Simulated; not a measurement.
# Sb2Br6W, r2SCAN with spin-orbit coupling: a self-consistent calculation at fixed positions

Program: an electronic-structure code (development build), plane waves with its own PAW datasets. The cell is a known structure type with other elements put in, then strained and with its atoms displaced. It was generated, and needn't be a real material.

## Input

Lengths are in Å, energies in eV and positions fractional. Keys for the starting density, mixing and convergence are left out.

```yaml
crystal:
  lattice:
    - [0.076498, 5.351308, 5.077651]
    - [5.304033, 0.114448, 5.039701]
    - [5.336445, 5.34577, 0.082036]
  atoms:
    - { symbol: Sb, position: [0.247368, 0.24821, 0.247034] }
    - { symbol: Sb, position: [0.74414, 0.756262, 0.753977] }
    - { symbol: Br, position: [0.76308, 0.236358, 0.237239] }
    - { symbol: Br, position: [0.236092, 0.757533, 0.248171] }
    - { symbol: Br, position: [0.243297, 0.761108, 0.763014] }
    - { symbol: Br, position: [0.76709, 0.232785, 0.752496] }
    - { symbol: Br, position: [0.247969, 0.241733, 0.755529] }
    - { symbol: Br, position: [0.759038, 0.755338, 0.239493] }
    - { symbol: W, position: [0.998535, 0.007011, 0.990099] }
kpoints:
  mp_grid: { grid: [3, 3, 3], shift: [0.5, 0.5, 0.5] }
magnetization:
  noncollinear: true
  spin_orbit: true
scf:
  occupations: { method: methfessel_paxton, width: 0.0132 }
hamiltonian:
  pseudopotentials: { kind: paw_fr }
  xc: r2scan
basis:
  ecutwfc: 500
```

## Result

- Free energy: -40086.2649 eV per cell, -4454.0294 eV per atom (its zero depends on the PAW datasets)
- Energy extrapolated to zero smearing: -40086.2648 eV per cell
- Valence electrons: 86
- k-points at the start of the run: 14
- Spin: spinor wavefunctions, with every site's spin moment under 0.01 μB

Electrons near each atom are the smooth valence density's integral over a sphere (radii in Å: Sb 1.40, Br 1.40, W 1.40). The spheres may overlap, only waves up to 11 Å⁻¹ are summed, and the values aren't ionic charges.

| Atom | Electrons |
|---|---|
| Sb 1 | 12.70 |
| Sb 2 | 12.70 |
| Br 3 | 6.08 |
| Br 4 | 6.04 |
| Br 5 | 6.09 |
| Br 6 | 6.09 |
| Br 7 | 6.13 |
| Br 8 | 6.12 |
| W 9 | 12.37 |

Long-wave Fourier components of the smooth valence density, as its integral over the cell times exp(-iG·r), in electrons:

| h k l | d, Å | Re | Im |
|---|---|---|---|
| 1 1 1 | 6.100 | 12.5 | 0.29 |
| 1 0 0 | 5.985 | 13.5 | 0.05 |
| 0 0 1 | 5.970 | 13.7 | 0.69 |
| 0 1 0 | 5.925 | 14.4 | -0.44 |
| 1 0 1 | 5.289 | -2.79 | 0.07 |
| 0 1 1 | 5.281 | -2.69 | 1.10 |
| 1 1 0 | 5.016 | -2.93 | -0.46 |
| 1 1 2 | 3.776 | 21.6 | 1.07 |
| 1 -1 0 | 3.700 | 21.5 | 1.60 |
| 2 1 1 | 3.683 | 21.3 | 0.90 |
| 1 2 1 | 3.652 | 21.3 | 0.07 |
| 1 0 -1 | 3.622 | 21.2 | 0.50 |
| 0 1 -1 | 3.599 | 21.1 | -1.29 |
| 2 1 2 | 3.215 | 8.57 | 0.80 |

A later search on this cell and these settings reached a state 76 meV per atom lower, so the state above isn't the ground state.
